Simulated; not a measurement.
# Rb2Li2Cr2O8, a composed functional +U: a self-consistent calculation at fixed positions

Program: an electronic-structure code (development build), plane waves with its own PAW datasets. The cell is strained, with displaced atoms. It was generated, and needn't be a real material.

## Input

Lengths are in Å, energies in eV and positions fractional. Keys for the starting density, mixing and convergence are left out.

```yaml
crystal:
  lattice:
    - [2.745405, 4.758667, 0.025751]
    - [-2.768612, 4.772066, 0.001349]
    - [0.040768, 0.026139, 9.265561]
  atoms:
    - { symbol: Rb, position: [0.999174, 0.003957, 0.996831] }
    - { symbol: Rb, position: [0.990307, 0.00758, 0.498744] }
    - { symbol: Li, position: [0.329446, 0.329713, 0.188352] }
    - { symbol: Li, position: [0.655088, 0.665438, 0.683575] }
    - { symbol: Cr, position: [0.330391, 0.331179, 0.78502] }
    - { symbol: Cr, position: [0.680082, 0.661515, 0.28927] }
    - { symbol: O, position: [0.322002, 0.339734, 0.966538] }
    - { symbol: O, position: [0.674195, 0.665342, 0.470107] }
    - { symbol: O, position: [0.399834, 0.966914, 0.233265] }
    - { symbol: O, position: [0.030181, 0.371828, 0.729736] }
    - { symbol: O, position: [0.631006, 0.405498, 0.236154] }
    - { symbol: O, position: [0.588829, 0.024104, 0.727306] }
    - { symbol: O, position: [0.958481, 0.636216, 0.233774] }
    - { symbol: O, position: [0.369186, 0.592066, 0.740941] }
kpoints:
  mp_grid: { grid: [4, 4, 2], shift: [0.5, 0.0, 0.0] }
magnetization:
  spin_polarized: false
scf:
  occupations: { method: gaussian, width: 0.0281 }
  lower_state_search: "off"
hamiltonian:
  pseudopotentials: { kind: paw }
  xc: { exchange: { slater: 0.17, b88: 0.83 }, correlation: pbesol }
  hubbard:
    projectors: all-electron-ortho-atomic
    sites: [{ species: Cr, l: d, u_eff: 1.38 }]
basis:
  ecutwfc: 420
```

## Result

- Free energy: -18214.1650 eV per cell, -1301.0118 eV per atom (its zero depends on the PAW datasets)
- Energy extrapolated to zero smearing: -18214.1650 eV per cell
- Valence electrons: 100
- k-points at the start of the run: 16
- Spin: not polarised

Electrons near each atom are the smooth valence density's integral over a sphere (radii in Å: Rb 1.40, Li 1.40, Cr 1.40, O 0.95). The spheres may overlap, only waves up to 11 Å⁻¹ are summed, and the values aren't ionic charges.

| Atom | Electrons |
|---|---|
| Rb 1 | 7.44 |
| Rb 2 | 7.44 |
| Li 3 | 3.57 |
| Li 4 | 3.82 |
| Cr 5 | 16.88 |
| Cr 6 | 17.02 |
| O 7 | 5.65 |
| O 8 | 5.66 |
| O 9 | 5.65 |
| O 10 | 5.71 |
| O 11 | 5.70 |
| O 12 | 5.69 |
| O 13 | 5.83 |
| O 14 | 5.74 |

Eigenvalues of the Hubbard occupation matrices (for one spin):

- Cr 5 3d: 0.44 0.44 0.45 0.45 0.45
- Cr 6 3d: 0.44 0.44 0.45 0.45 0.46

Long-wave Fourier components of the smooth valence density, as the integral over the cell of the density times exp(-iG·r), in electrons:

| h k l | d, Å | Re | Im |
|---|---|---|---|
| 0 0 1 | 9.265 | -0.63 | 0.25 |
| 0 1 0 | 4.783 | -12.5 | -0.26 |
| 1 1 0 | 4.765 | -13.8 | -0.60 |
| 1 0 0 | 4.763 | -10.9 | 0.65 |
| 0 0 2 | 4.633 | -32.7 | 4.73 |
| 0 1 -1 | 4.258 | -20.4 | -14.0 |
| 1 0 1 | 4.254 | 21.7 | -16.4 |
| 1 1 1 | 4.247 | -19.4 | 14.0 |
| 0 1 1 | 4.242 | 20.3 | -13.8 |
| 1 1 -1 | 4.228 | 20.7 | 14.0 |
| 1 0 -1 | 4.218 | -21.3 | -14.6 |
| 1 0 2 | 3.338 | 19.9 | -2.68 |
| 0 1 -2 | 3.336 | 20.4 | 4.32 |
| 1 1 2 | 3.331 | 20.4 | -2.77 |

This state isn't known to be the ground state. Spin polarisation was switched off, and a magnetic state may lie much lower.
